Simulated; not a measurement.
# GeRh, PBE: a self-consistent calculation at fixed positions

Program: an electronic-structure code (development build), plane waves with its own PAW datasets. The cell is a known structure type with other elements put in, then strained and with its atoms displaced. It was generated, and needn't be a real material.

## Input

Lengths are in Å, energies in eV and positions fractional. Keys for the starting density, mixing and convergence are left out.

```yaml
crystal:
  lattice:
    - [3.069858, -0.012613, -0.001664]
    - [-0.012613, 3.095598, -0.016627]
    - [-0.001664, -0.016627, 3.04299]
  atoms:
    - { symbol: Ge, position: [0.533035, 0.487441, 0.56318] }
    - { symbol: Rh, position: [0.995565, 0.912271, 0.964701] }
kpoints:
  mp_grid: { grid: [6, 6, 6], shift: [0.0, 0.5, 0.5] }
magnetization:
  spin_polarized: false
scf:
  occupations: { method: fermi_dirac }
  lower_state_search: "off"
hamiltonian:
  pseudopotentials: { kind: paw }
  xc: pbe
basis:
  ecutwfc: 420
```

## Result

- Free energy: -10698.1324 eV per cell, -5349.0662 eV per atom (its zero depends on the PAW datasets)
- Energy extrapolated to zero smearing: -10698.0991 eV per cell
- Valence electrons: 31
- k-points at the start of the run: 108
- Spin: not polarised

Electrons near each atom are the smooth valence density's integral over a sphere (radii in Å: Ge 1.40, Rh 1.40). The spheres may overlap, only waves up to 11 Å⁻¹ are summed, and the values aren't ionic charges.

| Atom | Electrons |
|---|---|
| Ge 1 | 13.30 |
| Rh 2 | 16.50 |

Long-wave Fourier components of the smooth valence density, as its integral over the cell times exp(-iG·r), in electrons:

| h k l | d, Å | Re | Im |
|---|---|---|---|
| 0 1 0 | 3.095 | -0.41 | 5.04 |
| 1 0 0 | 3.070 | 1.39 | 2.34 |
| 0 0 1 | 3.043 | 1.64 | 6.21 |
| 1 -1 0 | 2.189 | 14.1 | -6.01 |
| 0 1 -1 | 2.182 | 14.1 | 6.02 |
| 1 1 0 | 2.171 | 14.0 | 3.13 |
| 1 0 -1 | 2.162 | 14.9 | 0.01 |
| 1 0 1 | 2.160 | 13.6 | -2.52 |
| 0 1 1 | 2.158 | 12.6 | 2.81 |
| 1 -1 1 | 1.783 | 0.11 | 2.55 |
| 1 1 -1 | 1.774 | -1.25 | 0.16 |
| 1 -1 -1 | 1.771 | -2.56 | -4.40 |
| 1 1 1 | 1.760 | -1.92 | 7.11 |
| 0 2 0 | 1.548 | 7.56 | 4.53 |

This state isn't known to be the ground state.
